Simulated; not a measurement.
# Cu2Ga2Gd, PBE: a self-consistent calculation at fixed positions

Program: an electronic-structure code (development build), plane waves with its own PAW datasets. The cell is a known structure type with other elements put in, then strained and with its atoms displaced. It was generated, and needn't be a real material.

## Input

Lengths are in Å, energies in eV and positions fractional. Keys for the starting density, mixing and convergence are left out.

```yaml
crystal:
  lattice:
    - [0.012609, 4.023533, -0.009153]
    - [3.932648, 0.012609, 0.024184]
    - [1.941819, 2.029732, -5.327698]
  atoms:
    - { symbol: Cu, position: [0.728279, 0.242637, 0.49204] }
    - { symbol: Cu, position: [0.225009, 0.790202, 0.556173] }
    - { symbol: Ga, position: [0.321938, 0.437972, 0.291746] }
    - { symbol: Ga, position: [0.66013, 0.675846, 0.737044] }
    - { symbol: Gd, position: [0.950739, 0.007278, 0.947087] }
kpoints:
  mp_grid: { grid: [5, 5, 4], shift: [0.0, 0.0, 0.5] }
magnetization:
  spin_polarized: false
scf:
  occupations: { method: fermi_dirac }
  lower_state_search: "off"
hamiltonian:
  pseudopotentials: { kind: paw }
  xc: pbe
basis:
  ecutwfc: 420
```

## Result

- Free energy: -30141.8137 eV per cell, -6028.3627 eV per atom (its zero depends on the PAW datasets)
- Energy extrapolated to zero smearing: -30141.3869 eV per cell
- Valence electrons: 82
- k-points at the start of the run: 50
- Spin: not polarised

Electrons near each atom are the smooth valence density's integral over a sphere (radii in Å: Cu 1.40, Ga 1.40, Gd 1.40). The spheres may overlap, only waves up to 11 Å⁻¹ are summed, and the values aren't ionic charges.

| Atom | Electrons |
|---|---|
| Cu 1 | 18.96 |
| Cu 2 | 19.10 |
| Ga 3 | 12.30 |
| Ga 4 | 12.70 |
| Gd 5 | 15.95 |

Long-wave Fourier components of the smooth valence density, as its integral over the cell times exp(-iG·r), in electrons:

| h k l | d, Å | Re | Im |
|---|---|---|---|
| 0 0 1 | 5.335 | -23.5 | 10.3 |
| 1 0 1 | 3.770 | 0.20 | 8.03 |
| 1 0 0 | 3.759 | 2.33 | 3.34 |
| 0 1 0 | 3.704 | 3.12 | 4.19 |
| 0 1 1 | 3.675 | -8.67 | 11.0 |
| 1 1 1 | 2.821 | -2.13 | 1.74 |
| 1 -1 0 | 2.803 | -2.47 | 3.24 |
| 1 0 2 | 2.671 | 7.52 | 7.89 |
| 0 0 2 | 2.667 | 15.6 | 1.19 |
| 1 0 -1 | 2.659 | 19.7 | 0.40 |
| 0 1 -1 | 2.654 | 23.1 | -6.94 |
| 0 1 2 | 2.622 | 33.8 | -8.19 |
| 1 1 0 | 2.500 | 31.0 | 4.60 |
| 1 -1 1 | 2.494 | 35.2 | 8.90 |

This state isn't known to be the ground state.
